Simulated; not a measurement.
# CaO2H2, HSE06: a self-consistent calculation at fixed positions

Program: an electronic-structure code (development build), plane waves with its own PAW datasets. The cell matches entry 1008781 of the Crystallography Open Database, at 0.960 times its volume per atom.

## Input

Lengths are in Å, energies in eV and positions fractional. Keys for the starting density, mixing and convergence are left out.

```yaml
crystal:
  lattice:
    - [3.54334831, 0.0, 0.0]
    - [-1.77167415, 3.0686296, 0.0]
    - [0.0, 0.0, 4.84011632]
  atoms:
    - { symbol: Ca, position: [0.0, 0.0, 0.0] }
    - { symbol: O, position: [0.3333, 0.6667, 0.2341] }
    - { symbol: O, position: [0.6667, 0.3333, 0.7659] }
    - { symbol: H, position: [0.3333, 0.6667, 0.4248] }
    - { symbol: H, position: [0.6667, 0.3333, 0.5752] }
kpoints:
  mp_grid: { grid: [2, 2, 1], shift: [0, 0, 0] }
magnetization:
  spin_polarized: false
scf:
  occupations: { method: gaussian, width: 0.295 }
hamiltonian:
  pseudopotentials: { kind: paw }
  xc: hse06
basis:
  ecutwfc: 420
```

## Result

The hybrid ran on the mesh above. Its free energy and density were then corrected to a 6×6×4 mesh, by adding the change that a PBE run showed between the two meshes.

- Free energy: -2988.4164 eV per cell, -597.6833 eV per atom (its zero depends on the PAW datasets)
- Valence electrons: 24
- k-points at the start of the run: 3
- Spin: not polarised

Electrons near each atom are the smooth valence density's integral over a sphere (radii in Å: Ca 1.40, O 0.95, H 0.66). The spheres may overlap, only waves up to 11 Å⁻¹ are summed, and the values aren't ionic charges.

| Atom | Electrons |
|---|---|
| Ca 1 | 8.61 |
| O 2 | 5.94 |
| O 3 | 5.94 |
| H 4 | 1.18 |
| H 5 | 1.18 |

Long-wave Fourier components of the smooth valence density, as its integral over the cell times exp(-iG·r), in electrons:

| h k l | d, Å | Re | Im |
|---|---|---|---|
| 0 0 1 | 4.840 | 7.46 | 0.00 |
| 1 -1 0 | 3.069 | 0.56 | 0.00 |
| 1 0 0 | 3.069 | 0.56 | 0.00 |
| 0 1 0 | 3.069 | 0.56 | 0.00 |
| 1 -1 1 | 2.592 | 12.5 | 0.00 |
| 1 -1 -1 | 2.592 | -2.52 | 0.00 |
| 1 0 1 | 2.592 | -2.53 | 0.00 |
| 1 0 -1 | 2.592 | 12.5 | 0.00 |
| 0 1 1 | 2.592 | 12.5 | 0.00 |
| 0 1 -1 | 2.592 | -2.53 | 0.00 |
| 0 0 2 | 2.420 | -2.64 | 0.00 |
| 1 -1 2 | 1.900 | 6.51 | 0.00 |
| 1 -1 -2 | 1.900 | 5.45 | 0.00 |
| 1 0 2 | 1.900 | 5.45 | 0.00 |

This state isn't known to be the ground state.
